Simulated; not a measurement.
# TiI2O2, a composed functional: a self-consistent calculation at fixed positions

Program: an electronic-structure code (development build), plane waves with its own PAW datasets. The cell is a known structure type with other elements put in, then strained and with its atoms displaced. It was generated, and needn't be a real material.

## Input

Lengths are in Å, energies in eV and positions fractional. Keys for the starting density, mixing and convergence are left out.

```yaml
crystal:
  lattice:
    - [0.08815, 3.8201, 0.042539]
    - [3.898177, 0.084617, -0.001367]
    - [1.996195, 1.861785, -8.475757]
  atoms:
    - { symbol: Ti, position: [0.988003, 0.000825, 0.999507], spin: 1.0 }
    - { symbol: I, position: [0.155453, 0.168434, 0.670517] }
    - { symbol: I, position: [0.830175, 0.847706, 0.32693] }
    - { symbol: O, position: [0.514888, 0.001633, 0.99766] }
    - { symbol: O, position: [0.022139, 0.522097, 0.000842] }
kpoints:
  mp_grid: { grid: [3, 3, 1], shift: [0, 0, 0] }
magnetization:
  spin_polarized: true
scf:
  occupations: { method: cold, width: 0.2597 }
hamiltonian:
  pseudopotentials: { kind: paw }
  xc:
    exchange: pbe
    correlation: pbe
    exx: { coeff: 0.187, omega: 0.255 }
basis:
  ecutwfc: 420
```

## Result

The hybrid ran on the mesh above. Its free energy and density were then corrected to a 5×5×2 mesh, by adding the change that a PBE run showed between the two meshes.

- Free energy: -18667.3538 eV per cell, -3733.4708 eV per atom (its zero depends on the PAW datasets)
- Valence electrons: 58
- k-points at the start of the run: 5
- Spin: collinear
- Total spin moment of the cell: about -0.8 μB

Electrons near each atom are the smooth valence density's integral over a sphere (radii in Å: Ti 1.40, I 1.40, O 0.95). The spheres may overlap, only waves up to 11 Å⁻¹ are summed, and the values aren't ionic charges. The spin moments are the program's own, from other spheres that don't overlap.

| Atom | Electrons | Spin moment, μB |
|---|---|---|
| Ti 1 | 11.69 | 0.09 |
| I 2 | 14.96 | 0.33 |
| I 3 | 14.97 | -0.41 |
| O 4 | 5.65 | -0.28 |
| O 5 | 5.59 | -0.40 |

Long-wave Fourier components of the smooth valence density, as its integral over the cell times exp(-iG·r), in electrons:

| h k l | d, Å | Re | Im |
|---|---|---|---|
| 0 0 1 | 8.495 | 7.82 | -0.03 |
| 0 0 2 | 4.247 | 5.17 | -0.07 |
| 0 1 1 | 3.798 | 20.2 | 0.25 |
| 0 1 0 | 3.796 | 21.1 | -0.02 |
| 1 0 0 | 3.741 | 20.5 | 0.98 |
| 1 0 1 | 3.707 | 20.0 | 0.98 |
| 0 1 2 | 3.212 | -13.8 | 1.55 |
| 0 1 -1 | 3.207 | -13.7 | 1.71 |
| 1 0 -1 | 3.197 | -13.8 | -0.33 |
| 1 0 2 | 3.133 | -13.6 | -1.03 |
| 0 0 3 | 2.832 | 34.3 | 0.64 |
| 1 1 1 | 2.789 | 17.2 | 2.16 |
| 1 -1 0 | 2.667 | 16.3 | 2.59 |
| 1 1 0 | 2.662 | -9.53 | 2.09 |

This state isn't known to be the ground state.
